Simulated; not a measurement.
# Bi2K2F11, PBE: a self-consistent calculation at fixed positions

Program: an electronic-structure code (development build), plane waves with its own PAW datasets. The cell is a crystal's, with a point defect. It was generated, and needn't be a real material.

## Input

Lengths are in Å, energies in eV and positions fractional. Keys for the starting density, mixing and convergence are left out.

```yaml
crystal:
  lattice:
    - [5.068697, -0.055296, -0.013963]
    - [-0.055296, 5.086018, -0.04235]
    - [-0.026793, -0.081262, 9.708458]
  atoms:
    - { symbol: Bi, position: [0.985025, 0.001743, 0.254803] }
    - { symbol: Bi, position: [0.994468, 0.986437, 0.742475] }
    - { symbol: K, position: [0.486996, 0.512443, 0.00295] }
    - { symbol: K, position: [0.500108, 0.478483, 0.495519] }
    - { symbol: F, position: [0.266319, 0.705407, 0.244658] }
    - { symbol: F, position: [0.702309, 0.713882, 0.75067] }
    - { symbol: F, position: [0.722623, 0.304669, 0.237216] }
    - { symbol: F, position: [0.292435, 0.114702, 0.098749] }
    - { symbol: F, position: [0.127617, 0.744634, 0.88758] }
    - { symbol: F, position: [0.718902, 0.88176, 0.121641] }
    - { symbol: F, position: [0.860973, 0.294356, 0.893447] }
    - { symbol: F, position: [0.718674, 0.113875, 0.60914] }
    - { symbol: F, position: [0.873362, 0.716018, 0.382125] }
    - { symbol: F, position: [0.305941, 0.865026, 0.595234] }
    - { symbol: F, position: [0.113928, 0.27199, 0.381479] }
kpoints:
  mp_grid: { grid: [4, 4, 2], shift: [0.5, 0.5, 0.0] }
magnetization:
  spin_polarized: false
scf:
  occupations: { method: fermi_dirac }
  lower_state_search: "off"
hamiltonian:
  pseudopotentials: { kind: paw }
  xc: pbe
total_charge: -2
basis:
  ecutwfc: 420
```

## Result

- Free energy: -36753.2136 eV per cell, -2450.2142 eV per atom (its zero depends on the PAW datasets)
- Energy extrapolated to zero smearing: -36753.1590 eV per cell
- Valence electrons: 127
- k-points at the start of the run: 16
- Spin: not polarised

Electrons near each atom are the smooth valence density's integral over a sphere (radii in Å: Bi 1.40, K 1.40, F 0.96). The spheres may overlap, only waves up to 11 Å⁻¹ are summed, and the values aren't ionic charges.

| Atom | Electrons |
|---|---|
| Bi 1 | 13.41 |
| Bi 2 | 13.13 |
| K 3 | 7.94 |
| K 4 | 7.93 |
| F 5 | 6.72 |
| F 6 | 6.75 |
| F 7 | 6.73 |
| F 8 | 6.69 |
| F 9 | 6.77 |
| F 10 | 6.78 |
| F 11 | 6.71 |
| F 12 | 6.78 |
| F 13 | 6.76 |
| F 14 | 6.72 |
| F 15 | 6.79 |

Long-wave Fourier components of the smooth valence density, as its integral over the cell times exp(-iG·r), in electrons:

| h k l | d, Å | Re | Im |
|---|---|---|---|
| 0 0 1 | 9.707 | -0.12 | -8.39 |
| 0 1 0 | 5.085 | 17.9 | 7.80 |
| 1 0 0 | 5.068 | 16.6 | 8.06 |
| 0 0 2 | 4.854 | -18.0 | -1.11 |
| 0 1 -1 | 4.535 | 6.02 | -2.45 |
| 1 0 -1 | 4.503 | 4.69 | 0.12 |
| 1 0 1 | 4.482 | -5.83 | -1.32 |
| 0 1 1 | 4.473 | -7.99 | 2.63 |
| 1 -1 0 | 3.629 | 17.2 | -0.06 |
| 1 1 0 | 3.551 | 30.4 | -1.85 |
| 0 1 -2 | 3.541 | -21.1 | 13.2 |
| 1 0 -2 | 3.515 | -26.1 | -31.1 |
| 1 0 2 | 3.495 | -24.5 | 12.7 |
| 0 1 2 | 3.482 | -20.9 | -28.1 |

This state isn't known to be the ground state.
